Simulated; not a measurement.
# K2Zn2Sb2, r2SCAN: a self-consistent calculation at fixed positions

Program: an electronic-structure code (development build), plane waves with its own PAW datasets. The cell is strained, with displaced atoms. It was generated, and needn't be a real material.

## Input

Lengths are in Å, energies in eV and positions fractional. Keys for the starting density, mixing and convergence are left out.

```yaml
crystal:
  lattice:
    - [4.595378, -0.017395, 0.015933]
    - [-2.312753, 3.893477, -0.038407]
    - [0.036849, -0.081294, 10.261019]
  atoms:
    - { symbol: K, position: [0.992399, 0.005723, 0.996978] }
    - { symbol: K, position: [0.992838, 0.000132, 0.496329] }
    - { symbol: Zn, position: [0.320733, 0.65899, 0.744971] }
    - { symbol: Zn, position: [0.68102, 0.341232, 0.256132] }
    - { symbol: Sb, position: [0.335868, 0.681763, 0.244483] }
    - { symbol: Sb, position: [0.676544, 0.340481, 0.748886] }
kpoints:
  mp_grid: { grid: [5, 5, 2], shift: [0.0, 0.5, 0.5] }
magnetization:
  spin_polarized: false
scf:
  occupations: { method: fermi_dirac, width: 0.0326 }
  lower_state_search: "off"
hamiltonian:
  pseudopotentials: { kind: paw }
  xc: r2scan
basis:
  ecutwfc: 500
```

## Result

- Free energy: -22737.6360 eV per cell, -3789.6060 eV per atom (its zero depends on the PAW datasets)
- Energy extrapolated to zero smearing: -22737.6360 eV per cell
- Valence electrons: 72
- k-points at the start of the run: 25
- Spin: not polarised

Electrons near each atom are the smooth valence density's integral over a sphere (radii in Å: K 1.40, Zn 1.40, Sb 1.40). The spheres may overlap, only waves up to 11 Å⁻¹ are summed, and the values aren't ionic charges.

| Atom | Electrons |
|---|---|
| K 1 | 7.84 |
| K 2 | 7.84 |
| Zn 3 | 11.22 |
| Zn 4 | 11.22 |
| Sb 5 | 13.23 |
| Sb 6 | 13.23 |

Long-wave Fourier components of the smooth valence density, as the integral over the cell of the density times exp(-iG·r), in electrons:

| h k l | d, Å | Re | Im |
|---|---|---|---|
| 0 0 1 | 10.260 | -0.41 | -0.02 |
| 0 0 2 | 5.130 | -31.3 | -0.29 |
| 1 -1 0 | 3.968 | -9.65 | 0.48 |
| 1 0 0 | 3.942 | -6.25 | 1.03 |
| 0 1 0 | 3.884 | -8.35 | 0.51 |
| 1 -1 1 | 3.719 | 1.98 | 1.23 |
| 1 -1 -1 | 3.684 | -1.60 | 0.05 |
| 1 0 -1 | 3.682 | 1.58 | -1.01 |
| 1 0 1 | 3.677 | -1.33 | 0.17 |
| 0 1 -1 | 3.652 | -2.37 | 1.52 |
| 0 1 1 | 3.614 | 2.77 | -1.04 |
| 0 0 3 | 3.420 | 1.10 | -0.14 |
| 1 -1 2 | 3.160 | 31.1 | 1.76 |
| 1 0 -2 | 3.129 | 28.1 | -0.69 |

This state isn't known to be the ground state.
